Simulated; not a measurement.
# Mo8Te16, PBE: a self-consistent calculation at fixed positions

Program: an electronic-structure code (development build), plane waves with its own PAW datasets. The cell is a slab in vacuum. It was generated, and needn't be a real material.

## Input

Lengths are in Å, energies in eV and positions fractional. Keys for the starting density, mixing and convergence are left out.

```yaml
crystal:
  lattice:
    - [3.551565, 0.0, 0.0]
    - [1.301734, -13.436686, 0.0]
    - [0.0, 0.0, 20.34305]
  atoms:
    - { symbol: Mo, position: [0.500444, 0.244644, 0.05624] }
    - { symbol: Mo, position: [0.087973, 0.238007, 0.195559] }
    - { symbol: Mo, position: [0.555336, 0.24744, 0.335008] }
    - { symbol: Mo, position: [0.162687, 0.254893, 0.498749] }
    - { symbol: Mo, position: [0.038057, 0.748855, 0.113277] }
    - { symbol: Mo, position: [0.63649, 0.740033, 0.258873] }
    - { symbol: Mo, position: [0.180861, 0.744997, 0.386165] }
    - { symbol: Mo, position: [0.688022, 0.745888, 0.546777] }
    - { symbol: Te, position: [0.560501, 0.612618, 0.041144] }
    - { symbol: Te, position: [0.095806, 0.608867, 0.200144] }
    - { symbol: Te, position: [0.675018, 0.599201, 0.338199] }
    - { symbol: Te, position: [0.148484, 0.61531, 0.494996] }
    - { symbol: Te, position: [0.065204, 0.130078, 0.097028] }
    - { symbol: Te, position: [0.530457, 0.112819, 0.228661] }
    - { symbol: Te, position: [0.151434, 0.11472, 0.397387] }
    - { symbol: Te, position: [0.672827, 0.117117, 0.537977] }
    - { symbol: Te, position: [0.508579, 0.875583, 0.042234] }
    - { symbol: Te, position: [0.998983, 0.854184, 0.203247] }
    - { symbol: Te, position: [0.635218, 0.895703, 0.348475] }
    - { symbol: Te, position: [0.06133, 0.889952, 0.479371] }
    - { symbol: Te, position: [0.075251, 0.391232, 0.110787] }
    - { symbol: Te, position: [0.557283, 0.371408, 0.250884] }
    - { symbol: Te, position: [0.119568, 0.382552, 0.398401] }
    - { symbol: Te, position: [0.685728, 0.35169, 0.549816] }
kpoints:
  mp_grid: { grid: [5, 2, 1], shift: [0.0, 0.0, 0.0] }
magnetization:
  spin_polarized: false
scf:
  occupations: { method: fermi_dirac }
  lower_state_search: "off"
hamiltonian:
  pseudopotentials: { kind: paw }
  xc: pbe
basis:
  ecutwfc: 420
```

## Result

- Free energy: -151316.6251 eV per cell, -6304.8594 eV per atom (its zero depends on the PAW datasets)
- Energy extrapolated to zero smearing: -151316.3311 eV per cell
- Valence electrons: 368
- k-points at the start of the run: 6
- Spin: not polarised

Electrons near each atom are the smooth valence density's integral over a sphere (radii in Å: Mo 1.40, Te 1.40). The spheres may overlap, only waves up to 11 Å⁻¹ are summed, and the values aren't ionic charges.

| Atom | Electrons |
|---|---|
| Mo 1 | 12.74 |
| Mo 2 | 13.14 |
| Mo 3 | 12.77 |
| Mo 4 | 13.10 |
| Mo 5 | 12.82 |
| Mo 6 | 13.03 |
| Mo 7 | 12.58 |
| Mo 8 | 12.41 |
| Te 9 | 13.99 |
| Te 10 | 14.27 |
| Te 11 | 14.28 |
| Te 12 | 14.18 |
| Te 13 | 14.52 |
| Te 14 | 14.43 |
| Te 15 | 14.15 |
| Te 16 | 14.17 |
| Te 17 | 14.02 |
| Te 18 | 14.59 |
| Te 19 | 14.17 |
| Te 20 | 14.11 |
| Te 21 | 14.15 |
| Te 22 | 14.37 |
| Te 23 | 14.20 |
| Te 24 | 14.44 |

Long-wave Fourier components of the smooth valence density, as its integral over the cell times exp(-iG·r), in electrons:

| h k l | d, Å | Re | Im |
|---|---|---|---|
| 0 0 1 | 20.343 | -54.7 | -186 |
| 0 1 0 | 13.437 | -1.69 | -4.11 |
| 0 1 1 | 11.212 | -0.49 | 8.73 |
| 0 1 -1 | 11.212 | -3.74 | 4.40 |
| 0 0 2 | 10.171 | 40.1 | -30.4 |
| 0 1 2 | 8.110 | -5.63 | 0.53 |
| 0 1 -2 | 8.110 | 16.4 | -4.64 |
| 0 0 3 | 6.781 | -37.3 | -23.5 |
| 0 2 0 | 6.718 | -79.8 | -5.96 |
| 0 2 1 | 6.380 | 7.19 | 34.2 |
| 0 2 -1 | 6.380 | 13.1 | -41.6 |
| 0 1 3 | 6.054 | -1.46 | 6.86 |
| 0 1 -3 | 6.054 | -4.12 | 18.6 |
| 0 2 2 | 5.606 | -12.5 | 17.8 |

This state isn't known to be the ground state.
